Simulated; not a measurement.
# Cr2Hg2S4O2, PBE: a self-consistent calculation at fixed positions

Program: an electronic-structure code (development build), plane waves with its own PAW datasets. The cell is a known structure type with other elements put in, then strained and with its atoms displaced. It was generated, and needn't be a real material.

## Input

Lengths are in Å, energies in eV and positions fractional. Keys for the starting density, mixing and convergence are left out.

```yaml
crystal:
  lattice:
    - [0.046775, 0.048355, 3.595799]
    - [-0.013696, -8.110258, -0.103705]
    - [5.414704, 0.040682, 1.870645]
  atoms:
    - { symbol: Cr, position: [0.500027, 0.487565, 0.002989] }
    - { symbol: Cr, position: [0.974522, 0.997409, 0.01999] }
    - { symbol: Hg, position: [0.280663, 0.798392, 0.484251] }
    - { symbol: Hg, position: [0.716457, 0.212005, 0.543962] }
    - { symbol: S, position: [0.538513, 0.801385, 0.914535] }
    - { symbol: S, position: [0.440412, 0.200715, 0.09117] }
    - { symbol: O, position: [0.825296, 0.932904, 0.339528] }
    - { symbol: O, position: [0.13829, 0.054831, 0.672389] }
    - { symbol: S, position: [0.840716, 0.526667, 0.290721] }
    - { symbol: S, position: [0.13533, 0.454541, 0.738971] }
kpoints:
  mp_grid: { grid: [5, 3, 4], shift: [0.5, 0.5, 0.0] }
magnetization:
  spin_polarized: false
scf:
  occupations: { method: fermi_dirac }
  lower_state_search: "off"
hamiltonian:
  pseudopotentials: { kind: paw }
  xc: pbe
basis:
  ecutwfc: 420
```

## Result

- Free energy: -39122.6904 eV per cell, -3912.2690 eV per atom (its zero depends on the PAW datasets)
- Energy extrapolated to zero smearing: -39122.5038 eV per cell
- Valence electrons: 104
- k-points at the start of the run: 31
- Spin: not polarised

Electrons near each atom are the smooth valence density's integral over a sphere (radii in Å: Cr 1.40, Hg 1.40, S 1.32, O 0.95). The spheres may overlap, only waves up to 11 Å⁻¹ are summed, and the values aren't ionic charges.

| Atom | Electrons |
|---|---|
| Cr 1 | 13.53 |
| Cr 2 | 13.92 |
| Hg 3 | 18.51 |
| Hg 4 | 18.47 |
| S 5 | 5.29 |
| S 6 | 5.34 |
| O 7 | 5.63 |
| O 8 | 5.58 |
| S 9 | 5.25 |
| S 10 | 5.32 |

Long-wave Fourier components of the smooth valence density, as its integral over the cell times exp(-iG·r), in electrons:

| h k l | d, Å | Re | Im |
|---|---|---|---|
| 0 1 0 | 8.108 | 13.6 | -1.36 |
| 0 0 1 | 5.390 | -8.29 | 1.43 |
| 0 1 -1 | 4.497 | -16.6 | -0.95 |
| 0 1 1 | 4.480 | -3.07 | -1.60 |
| 0 2 0 | 4.054 | 3.70 | 5.19 |
| 1 0 1 | 3.437 | 2.76 | 0.45 |
| 1 0 0 | 3.383 | -2.61 | 2.04 |
| 0 2 -1 | 3.247 | 29.6 | 3.05 |
| 0 2 1 | 3.233 | 36.8 | -3.12 |
| 1 -1 1 | 3.195 | 37.4 | -1.71 |
| 1 -1 0 | 3.148 | -1.64 | 0.03 |
| 1 1 1 | 3.135 | -2.11 | 4.48 |
| 1 1 0 | 3.096 | 36.0 | 1.37 |
| 0 3 0 | 2.703 | -19.6 | -0.14 |

This state isn't known to be the ground state.
